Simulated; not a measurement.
# Cr2Mn2F10, a composed functional: a self-consistent calculation at fixed positions

Program: an electronic-structure code (development build), plane waves with its own PAW datasets. The cell matches entry 1000160 of the Crystallography Open Database, at 1.037 times its volume per atom.

## Input

Lengths are in Å, energies in eV and positions fractional. Keys for the starting density, mixing and convergence are left out.

```yaml
crystal:
  lattice:
    - [4.48246351, 3.18418902, 0.0]
    - [4.48246351, -3.18418902, 0.0]
    - [3.21197665, 0.0, -6.74616833]
  atoms:
    - { symbol: Cr, position: [0.0, 0.0, 0.0] }
    - { symbol: Cr, position: [0.0, 0.0, 0.5] }
    - { symbol: Mn, position: [0.4993, 0.5007, 0.75] }
    - { symbol: Mn, position: [0.5007, 0.4993, 0.25] }
    - { symbol: F, position: [0.8943, 0.1057, 0.75] }
    - { symbol: F, position: [0.1057, 0.8943, 0.25] }
    - { symbol: F, position: [0.7407, 0.3203, 0.0293] }
    - { symbol: F, position: [0.6797, 0.2593, 0.4707] }
    - { symbol: F, position: [0.2593, 0.6797, 0.9707] }
    - { symbol: F, position: [0.3203, 0.7407, 0.5293] }
    - { symbol: F, position: [0.2853, 0.2079, 0.897] }
    - { symbol: F, position: [0.7921, 0.7147, 0.603] }
    - { symbol: F, position: [0.7147, 0.7921, 0.103] }
    - { symbol: F, position: [0.2079, 0.2853, 0.397] }
kpoints:
  mp_grid: { grid: [4, 4, 3], shift: [0.5, 0.5, 0.5] }
magnetization:
  spin_polarized: false
scf:
  occupations: { method: fermi_dirac, width: 0.0112 }
  lower_state_search: "off"
hamiltonian:
  pseudopotentials: { kind: paw }
  xc: { exchange: slater, correlation: lyp }
basis:
  ecutwfc: 420
```

## Result

- Free energy: -22075.9488 eV per cell, -1576.8535 eV per atom (its zero depends on the PAW datasets)
- Energy extrapolated to zero smearing: -22075.9396 eV per cell
- Valence electrons: 128
- k-points at the start of the run: 16
- Spin: not polarised

Electrons near each atom are the smooth valence density's integral over a sphere (radii in Å: Cr 1.40, Mn 1.40, F 0.96). The spheres may overlap, only waves up to 11 Å⁻¹ are summed, and the values aren't ionic charges.

| Atom | Electrons |
|---|---|
| Cr 1 | 13.92 |
| Cr 2 | 13.92 |
| Mn 3 | 14.13 |
| Mn 4 | 14.13 |
| F 5 | 6.65 |
| F 6 | 6.65 |
| F 7 | 6.65 |
| F 8 | 6.65 |
| F 9 | 6.65 |
| F 10 | 6.65 |
| F 11 | 6.61 |
| F 12 | 6.61 |
| F 13 | 6.61 |
| F 14 | 6.61 |

Long-wave Fourier components of the smooth valence density, as its integral over the cell times exp(-iG·r), in electrons:

| h k l | d, Å | Re | Im |
|---|---|---|---|
| 0 1 0 | 5.005 | 2.27 | 0.00 |
| 1 0 0 | 5.005 | 2.27 | 0.00 |
| 0 1 1 | 4.655 | 3.47 | 0.00 |
| 1 0 1 | 4.655 | -3.47 | 0.00 |
| 1 1 0 | 4.047 | 55.1 | 0.00 |
| 0 1 -1 | 3.589 | -2.66 | 0.00 |
| 1 0 -1 | 3.589 | 2.66 | 0.00 |
| 1 1 2 | 3.411 | -2.23 | 0.00 |
| 0 0 2 | 3.373 | 13.9 | 0.00 |
| 0 1 2 | 3.222 | 48.1 | 0.00 |
| 1 0 2 | 3.222 | 48.1 | 0.00 |
| 1 -1 0 | 3.184 | 43.1 | 0.00 |
| 1 -1 1 | 2.880 | -6.43 | 0.00 |
| 1 -1 -1 | 2.880 | 6.43 | 0.00 |

This state isn't known to be the ground state.
